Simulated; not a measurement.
# Si2Rh3Ce2Se, r2SCAN: a self-consistent calculation at fixed positions

Program: an electronic-structure code (development build), plane waves with its own PAW datasets. The cell is a crystal's, with a point defect. It was generated, and needn't be a real material.

## Input

Lengths are in Å, energies in eV and positions fractional. Keys for the starting density, mixing and convergence are left out.

```yaml
crystal:
  lattice:
    - [4.179145, -0.034273, 0.02085]
    - [2.164753, -9.245645, -0.094821]
    - [-0.020985, -0.04829, -4.126238]
  atoms:
    - { symbol: Si, position: [0.278926, 0.346936, 0.748688] }
    - { symbol: Si, position: [0.680274, 0.62633, 0.242898] }
    - { symbol: Rh, position: [0.758577, 0.520293, 0.741628] }
    - { symbol: Rh, position: [0.267705, 0.488493, 0.241264] }
    - { symbol: Ce, position: [0.067661, 0.796271, 0.73157] }
    - { symbol: Ce, position: [0.891595, 0.189997, 0.21868] }
    - { symbol: Rh, position: [0.416696, 0.089577, 0.777259] }
    - { symbol: Se, position: [0.553036, 0.912709, 0.263776] }
kpoints:
  mp_grid: { grid: [5, 2, 4], shift: [0.0, 0.5, 0.0] }
magnetization:
  spin_polarized: false
scf:
  occupations: { method: fermi_dirac }
  lower_state_search: standard
hamiltonian:
  pseudopotentials: { kind: paw }
  xc: r2scan
total_charge: 2
basis:
  ecutwfc: 500
```

## Result

- Free energy: -39218.6925 eV per cell, -4902.3366 eV per atom (its zero depends on the PAW datasets)
- Energy extrapolated to zero smearing: -39218.4865 eV per cell
- Valence electrons: 97
- k-points at the start of the run: 20
- Spin: not polarised

Electrons near each atom are the smooth valence density's integral over a sphere (radii in Å: Si 1.40, Rh 1.40, Ce 1.40, Se 1.40). The spheres may overlap, only waves up to 11 Å⁻¹ are summed, and the values aren't ionic charges.

| Atom | Electrons |
|---|---|
| Si 1 | 3.50 |
| Si 2 | 3.72 |
| Rh 3 | 16.36 |
| Rh 4 | 16.25 |
| Ce 5 | 9.08 |
| Ce 6 | 9.08 |
| Rh 7 | 16.27 |
| Se 8 | 15.11 |

Long-wave Fourier components of the smooth valence density, as its integral over the cell times exp(-iG·r), in electrons:

| h k l | d, Å | Re | Im |
|---|---|---|---|
| 0 1 0 | 9.226 | -3.00 | 0.10 |
| 0 2 0 | 4.613 | 26.4 | -3.43 |
| 0 0 1 | 4.125 | 1.81 | 0.37 |
| 1 1 0 | 4.090 | -19.3 | -0.61 |
| 1 0 0 | 4.061 | -14.0 | -1.05 |
| 0 1 1 | 3.799 | 2.68 | -3.85 |
| 0 1 -1 | 3.734 | -0.58 | -3.42 |
| 1 2 0 | 3.483 | -15.3 | -1.86 |
| 1 -1 0 | 3.430 | -9.55 | -1.76 |
| 0 2 1 | 3.111 | 16.3 | -5.02 |
| 0 3 0 | 3.075 | -28.9 | 1.50 |
| 0 2 -1 | 3.040 | -15.9 | -1.73 |
| 1 0 -1 | 2.916 | 5.35 | -5.30 |
| 1 1 -1 | 2.912 | -11.5 | 3.99 |

This state isn't known to be the ground state.
